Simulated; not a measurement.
# Mo2Al2S2, PBE: a self-consistent calculation at fixed positions

Program: an electronic-structure code (development build), plane waves with its own PAW datasets. The cell is a known structure type with other elements put in, then strained and with its atoms displaced. It was generated, and needn't be a real material.

## Input

Lengths are in Å, energies in eV and positions fractional. Keys for the starting density, mixing and convergence are left out.

```yaml
crystal:
  lattice:
    - [3.49908, -0.037672, -0.001479]
    - [1.831552, -7.756479, -0.005566]
    - [0.001428, -0.002141, -3.390911]
  atoms:
    - { symbol: Mo, position: [0.045948, 0.843328, 0.730086] }
    - { symbol: Mo, position: [0.906367, 0.165351, 0.227109] }
    - { symbol: Al, position: [0.350938, 0.395436, 0.731946] }
    - { symbol: Al, position: [0.708071, 0.62788, 0.236967] }
    - { symbol: S, position: [0.448254, 0.053539, 0.751282] }
    - { symbol: S, position: [0.494245, 0.951769, 0.23398] }
kpoints:
  mp_grid: { grid: [5, 3, 5], shift: [0.0, 0.5, 0.5] }
magnetization:
  spin_polarized: false
scf:
  occupations: { method: fermi_dirac }
  lower_state_search: "off"
hamiltonian:
  pseudopotentials: { kind: paw }
  xc: pbe
basis:
  ecutwfc: 420
```

## Result

- Free energy: -12783.4460 eV per cell, -2130.5743 eV per atom (its zero depends on the PAW datasets)
- Energy extrapolated to zero smearing: -12783.3786 eV per cell
- Valence electrons: 46
- k-points at the start of the run: 38
- Spin: not polarised

Electrons near each atom are the smooth valence density's integral over a sphere (radii in Å: Mo 1.40, Al 1.40, S 1.32). The spheres may overlap, only waves up to 11 Å⁻¹ are summed, and the values aren't ionic charges.

| Atom | Electrons |
|---|---|
| Mo 1 | 12.94 |
| Mo 2 | 12.90 |
| Al 3 | 1.91 |
| Al 4 | 1.99 |
| S 5 | 6.91 |
| S 6 | 6.92 |

Long-wave Fourier components of the smooth valence density, as its integral over the cell times exp(-iG·r), in electrons:

| h k l | d, Å | Re | Im |
|---|---|---|---|
| 0 1 0 | 7.736 | 19.9 | -0.27 |
| 0 2 0 | 3.868 | -2.45 | 0.23 |
| 1 1 0 | 3.428 | 8.15 | 0.92 |
| 1 0 0 | 3.397 | 8.94 | 1.41 |
| 0 0 1 | 3.391 | 0.49 | 0.04 |
| 0 1 1 | 3.107 | -10.7 | -1.38 |
| 0 1 -1 | 3.104 | 11.4 | -2.02 |
| 1 2 0 | 2.924 | -3.84 | -0.93 |
| 1 -1 0 | 2.867 | -1.72 | -0.64 |
| 0 3 0 | 2.579 | -10.3 | 0.87 |
| 0 2 1 | 2.551 | -9.45 | -0.90 |
| 0 2 -1 | 2.548 | 9.50 | -2.08 |
| 1 1 1 | 2.412 | -6.93 | -1.75 |
| 1 1 -1 | 2.409 | 6.95 | -0.07 |

This state isn't known to be the ground state.
